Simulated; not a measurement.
# Br6Cr2Cs2, PBE0: a self-consistent calculation at fixed positions

Program: an electronic-structure code (development build), plane waves with its own PAW datasets. The cell matches entry 2107039 of the Crystallography Open Database, at 1.013 times its volume per atom.

## Input

Lengths are in Å, energies in eV and positions fractional. Keys for the starting density, mixing and convergence are left out.

```yaml
crystal:
  lattice:
    - [3.810825, 6.600542, 0.0]
    - [-3.810825, 6.600542, 0.0]
    - [0.0, 0.0, 6.534852]
  atoms:
    - { symbol: Br, position: [0.1614, 0.6772, 0.2715] }
    - { symbol: Br, position: [0.3228, 0.8386, 0.7715] }
    - { symbol: Br, position: [0.1614, 0.1614, 0.2715] }
    - { symbol: Br, position: [0.8386, 0.3228, 0.7715] }
    - { symbol: Br, position: [0.6772, 0.1614, 0.2715] }
    - { symbol: Br, position: [0.8386, 0.8386, 0.7715] }
    - { symbol: Cr, position: [0.0, 0.0, 0.9954] }
    - { symbol: Cr, position: [0.0, 0.0, 0.4954] }
    - { symbol: Cs, position: [0.3333, 0.3334, 0.75] }
    - { symbol: Cs, position: [0.6666, 0.6667, 0.25] }
kpoints:
  mp_grid: { grid: [2, 2, 2], shift: [0, 0, 0] }
magnetization:
  spin_polarized: false
scf:
  occupations: { method: fermi_dirac }
hamiltonian:
  pseudopotentials: { kind: paw }
  xc: pbe0
basis:
  ecutwfc: 420
```

## Result

The hybrid ran on the mesh above. Its free energy and density were then corrected to a 3×3×3 mesh, by adding the change that a PBE run showed between the two meshes.

- Free energy: -34821.3691 eV per cell, -3482.1369 eV per atom (its zero depends on the PAW datasets)
- Valence electrons: 88
- k-points at the start of the run: 6
- Spin: not polarised

Electrons near each atom are the smooth valence density's integral over a sphere (radii in Å: Br 1.40, Cr 1.40, Cs 1.40). The spheres may overlap, only waves up to 11 Å⁻¹ are summed, and the values aren't ionic charges.

| Atom | Electrons |
|---|---|
| Br 1 | 6.12 |
| Br 2 | 6.12 |
| Br 3 | 6.12 |
| Br 4 | 6.12 |
| Br 5 | 6.12 |
| Br 6 | 6.12 |
| Cr 7 | 12.89 |
| Cr 8 | 12.89 |
| Cs 9 | 6.68 |
| Cs 10 | 6.68 |

Long-wave Fourier components of the smooth valence density, as the integral over the cell of the density times exp(-iG·r), in electrons:

| h k l | d, Å | Re | Im |
|---|---|---|---|
| 0 1 0 | 6.601 | 25.6 | 0.00 |
| 1 0 0 | 6.601 | 25.6 | 0.00 |
| 1 1 0 | 6.601 | 25.6 | 0.00 |
| 0 1 1 | 4.644 | 1.63 | 1.07 |
| 0 1 -1 | 4.644 | -1.63 | 1.08 |
| 1 0 1 | 4.644 | 1.63 | 1.08 |
| 1 0 -1 | 4.644 | -1.63 | 1.07 |
| 1 1 1 | 4.644 | -1.64 | -1.08 |
| 1 1 -1 | 4.644 | 1.64 | -1.08 |
| 1 -1 0 | 3.811 | 21.7 | 0.01 |
| 1 2 0 | 3.811 | 21.7 | 0.00 |
| 2 1 0 | 3.811 | 21.7 | 0.00 |
| 0 2 0 | 3.300 | 6.01 | 0.00 |
| 2 0 0 | 3.300 | 6.01 | 0.00 |

This state isn't known to be the ground state. Spin polarisation was switched off, and a magnetic state may lie much lower.
